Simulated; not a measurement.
# Sb4Co4O12, PBE: a self-consistent calculation at fixed positions

Program: an electronic-structure code (development build), plane waves with its own PAW datasets. The cell is a known structure type with other elements put in, at an estimated volume. It was generated, and needn't be a real material.

## Input

Lengths are in Å, energies in eV and positions fractional. Keys for the starting density, mixing and convergence are left out.

```yaml
crystal:
  lattice:
    - [2.72200647, 1.57155822, 4.51159042]
    - [-2.72200747, 4.71466467, 0.0]
    - [8.16602142, -1.57155822, -4.51159042]
  atoms:
    - { symbol: Sb, position: [0.0, 0.0, 0.0] }
    - { symbol: Sb, position: [0.5, 0.0, 0.5] }
    - { symbol: Sb, position: [0.0, 0.5, 0.5] }
    - { symbol: Sb, position: [0.5, 0.5, 0.0] }
    - { symbol: Co, position: [0.44218, 0.77891, 0.77891] }
    - { symbol: Co, position: [0.94218, 0.77891, 0.27891] }
    - { symbol: Co, position: [0.44218, 0.27891, 0.27891] }
    - { symbol: Co, position: [0.94218, 0.27891, 0.77891] }
    - { symbol: O, position: [0.12766, 0.06511, 0.27064] }
    - { symbol: O, position: [0.62766, 0.06511, 0.77064] }
    - { symbol: O, position: [0.395955, 0.47617, 0.538935] }
    - { symbol: O, position: [0.895955, 0.47617, 0.038935] }
    - { symbol: O, position: [0.190425, 0.6017, 0.333405] }
    - { symbol: O, position: [0.690425, 0.6017, 0.833405] }
    - { symbol: O, position: [0.395955, 0.1017, 0.038935] }
    - { symbol: O, position: [0.895955, 0.1017, 0.538935] }
    - { symbol: O, position: [0.190425, 0.56511, 0.833405] }
    - { symbol: O, position: [0.690425, 0.56511, 0.333405] }
    - { symbol: O, position: [0.12766, 0.97617, 0.77064] }
    - { symbol: O, position: [0.62766, 0.97617, 0.27064] }
kpoints:
  mp_grid: { grid: [4, 4, 3], shift: [0.0, 0.5, 0.0] }
magnetization:
  spin_polarized: false
scf:
  occupations: { method: fermi_dirac }
hamiltonian:
  pseudopotentials: { kind: paw }
  xc: pbe
basis:
  ecutwfc: 420
```

## Result

- Free energy: -53241.4331 eV per cell, -2662.0717 eV per atom (its zero depends on the PAW datasets)
- Energy extrapolated to zero smearing: -53241.2917 eV per cell
- Valence electrons: 200
- k-points at the start of the run: 24
- Spin: not polarised

Electrons near each atom are the smooth valence density's integral over a sphere (radii in Å: Sb 1.40, Co 1.39, O 0.95). The spheres may overlap, only waves up to 11 Å⁻¹ are summed, and the values aren't ionic charges.

| Atom | Electrons |
|---|---|
| Sb 1 | 12.89 |
| Sb 2 | 12.89 |
| Sb 3 | 12.89 |
| Sb 4 | 12.89 |
| Co 5 | 17.41 |
| Co 6 | 17.41 |
| Co 7 | 17.41 |
| Co 8 | 17.41 |
| O 9 | 5.64 |
| O 10 | 5.64 |
| O 11 | 5.64 |
| O 12 | 5.64 |
| O 13 | 5.64 |
| O 14 | 5.64 |
| O 15 | 5.64 |
| O 16 | 5.64 |
| O 17 | 5.64 |
| O 18 | 5.64 |
| O 19 | 5.64 |
| O 20 | 5.64 |

Long-wave Fourier components of the smooth valence density, as its integral over the cell times exp(-iG·r), in electrons:

| h k l | d, Å | Re | Im |
|---|---|---|---|
| 1 1 -1 | 3.868 | -21.8 | -32.7 |
| 1 -1 1 | 3.868 | -21.8 | -32.7 |
| 0 0 2 | 3.868 | -21.8 | 32.7 |
| 1 1 -3 | 2.749 | 59.7 | 19.9 |
| 1 -1 -1 | 2.749 | 59.7 | 19.9 |
| 2 0 0 | 2.749 | 59.7 | 19.9 |
| 0 2 -2 | 2.722 | 61.2 | 0.00 |
| 1 -1 3 | 2.722 | 61.2 | 0.00 |
| 1 1 1 | 2.722 | 61.2 | 0.00 |
| 1 2 -3 | 2.331 | -16.7 | 13.2 |
| 1 -2 1 | 2.331 | 16.7 | -13.2 |
| 2 1 0 | 2.331 | 16.7 | -13.2 |
| 2 -1 2 | 2.331 | -16.7 | 13.2 |
| 0 1 2 | 2.331 | -16.7 | -13.2 |

This state isn't known to be the ground state.
